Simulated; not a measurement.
# S2, PBE: a self-consistent calculation at fixed positions

Program: an electronic-structure code (development build), plane waves with its own PAW datasets. The system is an isolated atom, molecule or cluster in a periodic box.

## Input

Lengths are in Å, energies in eV and positions fractional. Keys for the starting density, mixing and convergence are left out.

```yaml
crystal:
  lattice:
    - [7.768354, 0.0, 0.0]
    - [0.0, 9.907175, 0.0]
    - [0.0, 0.0, 6.897153]
  atoms:
    - { symbol: S, position: [0.153547, 0.011282, 0.817519] }
    - { symbol: S, position: [0.865704, 0.184903, 0.713261] }
kpoints:
  mp_grid: { grid: [1, 1, 1], shift: [0.0, 0.0, 0.0] }
magnetization:
  spin_polarized: false
scf:
  occupations: { method: fermi_dirac }
  lower_state_search: "off"
hamiltonian:
  pseudopotentials: { kind: paw }
  xc: pbe
basis:
  ecutwfc: 420
```

## Result

- Free energy: -1798.8565 eV per cell, -899.4283 eV per atom (its zero depends on the PAW datasets)
- Energy extrapolated to zero smearing: -1798.7144 eV per cell
- Valence electrons: 12
- k-points at the start of the run: 1
- Spin: not polarised

Electrons near each atom are the smooth valence density's integral over a sphere (radii in Å: S 1.32). The spheres may overlap, only waves up to 11 Å⁻¹ are summed, and the values aren't ionic charges.

| Atom | Electrons |
|---|---|
| S 1 | 4.68 |
| S 2 | 4.68 |

Long-wave Fourier components of the smooth valence density, as its integral over the cell times exp(-iG·r), in electrons:

| h k l | d, Å | Re | Im |
|---|---|---|---|
| 0 1 0 | 9.907 | 7.71 | -5.46 |
| 1 0 0 | 7.768 | 6.55 | -0.40 |
| 0 0 1 | 6.897 | 0.92 | 9.48 |
| 1 1 0 | 6.113 | 6.99 | -5.61 |
| 1 -1 0 | 6.113 | 1.11 | 0.69 |
| 0 1 1 | 5.660 | 5.89 | 6.81 |
| 0 1 -1 | 5.660 | -2.99 | -5.23 |
| 1 0 1 | 5.158 | 0.48 | 3.00 |
| 1 0 -1 | 5.158 | 0.27 | -7.37 |
| 0 2 0 | 4.954 | 1.34 | -3.82 |
| 1 1 1 | 4.575 | 4.38 | 4.49 |
| 1 1 -1 | 4.575 | -4.40 | -6.71 |
| 1 -1 1 | 4.575 | 0.69 | -1.40 |
| 1 -1 -1 | 4.575 | 2.18 | -2.86 |

This state isn't known to be the ground state.
